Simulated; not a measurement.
# Pb2Sb2C4Cl2, a composed functional: a self-consistent calculation at fixed positions

Program: an electronic-structure code (development build), plane waves with its own PAW datasets. The cell is a known structure type with other elements put in, at an estimated volume. It was generated, and needn't be a real material.

## Input

Lengths are in Å, energies in eV and positions fractional. Keys for the starting density, mixing and convergence are left out.

```yaml
crystal:
  lattice:
    - [5.664194, 0.0, 0.0]
    - [2.832097, -6.189367, 0.0]
    - [0.0, 0.0, -5.507501]
  atoms:
    - { symbol: Pb, position: [0.3812, 0.2376, 0.75] }
    - { symbol: Pb, position: [0.6188, 0.7624, 0.25] }
    - { symbol: Sb, position: [0.0795, 0.841, 0.75] }
    - { symbol: Sb, position: [0.9205, 0.159, 0.25] }
    - { symbol: C, position: [0.2183, 0.0, 0.0] }
    - { symbol: C, position: [0.7817, 0.0, 0.5] }
    - { symbol: C, position: [0.7817, 0.0, 0.0] }
    - { symbol: C, position: [0.2183, 0.0, 0.5] }
    - { symbol: Cl, position: [0.7458, 0.5084, 0.75] }
    - { symbol: Cl, position: [0.2542, 0.4916, 0.25] }
kpoints:
  mp_grid: { grid: [3, 2, 2], shift: [0, 0, 0] }
magnetization:
  spin_polarized: false
scf:
  occupations: { method: fermi_dirac }
hamiltonian:
  pseudopotentials: { kind: paw }
  xc: { exchange: pbesol, correlation: pbesol, exx: { coeff: 0.373 } }
basis:
  ecutwfc: 420
```

## Result

The hybrid ran on the mesh above. Its free energy and density were then corrected to a 4×3×3 mesh, by adding the change that a PBEsol run showed between the two meshes.

- Free energy: -39647.2438 eV per cell, -3964.7244 eV per atom (its zero depends on the PAW datasets)
- Valence electrons: 88
- k-points at the start of the run: 8
- Spin: not polarised

Electrons near each atom are the smooth valence density's integral over a sphere (radii in Å: Pb 1.40, Sb 1.40, C 1.06, Cl 1.28). The spheres may overlap, only waves up to 11 Å⁻¹ are summed, and the values aren't ionic charges.

| Atom | Electrons |
|---|---|
| Pb 1 | 11.83 |
| Pb 2 | 11.83 |
| Sb 3 | 13.54 |
| Sb 4 | 13.54 |
| C 5 | 3.60 |
| C 6 | 3.60 |
| C 7 | 3.60 |
| C 8 | 3.60 |
| Cl 9 | 6.18 |
| Cl 10 | 6.18 |

Long-wave Fourier components of the smooth valence density, as its integral over the cell times exp(-iG·r), in electrons:

| h k l | d, Å | Re | Im |
|---|---|---|---|
| 0 1 0 | 6.189 | 17.7 | 0.00 |
| 1 0 0 | 5.151 | 7.53 | 0.00 |
| 1 1 0 | 5.151 | 7.53 | 0.00 |
| 0 1 1 | 4.114 | 0.40 | 0.00 |
| 0 1 -1 | 4.114 | -0.40 | 0.00 |
| 1 0 1 | 3.762 | 12.9 | 0.00 |
| 1 0 -1 | 3.762 | -12.9 | 0.00 |
| 1 1 1 | 3.762 | -13.0 | 0.00 |
| 1 1 -1 | 3.762 | 13.0 | 0.00 |
| 1 2 0 | 3.335 | 14.2 | 0.00 |
| 1 -1 0 | 3.335 | 14.2 | 0.00 |
| 0 2 0 | 3.095 | -5.98 | 0.00 |
| 1 2 1 | 2.853 | -34.5 | 0.00 |
| 1 2 -1 | 2.853 | 34.5 | 0.00 |

This state isn't known to be the ground state.
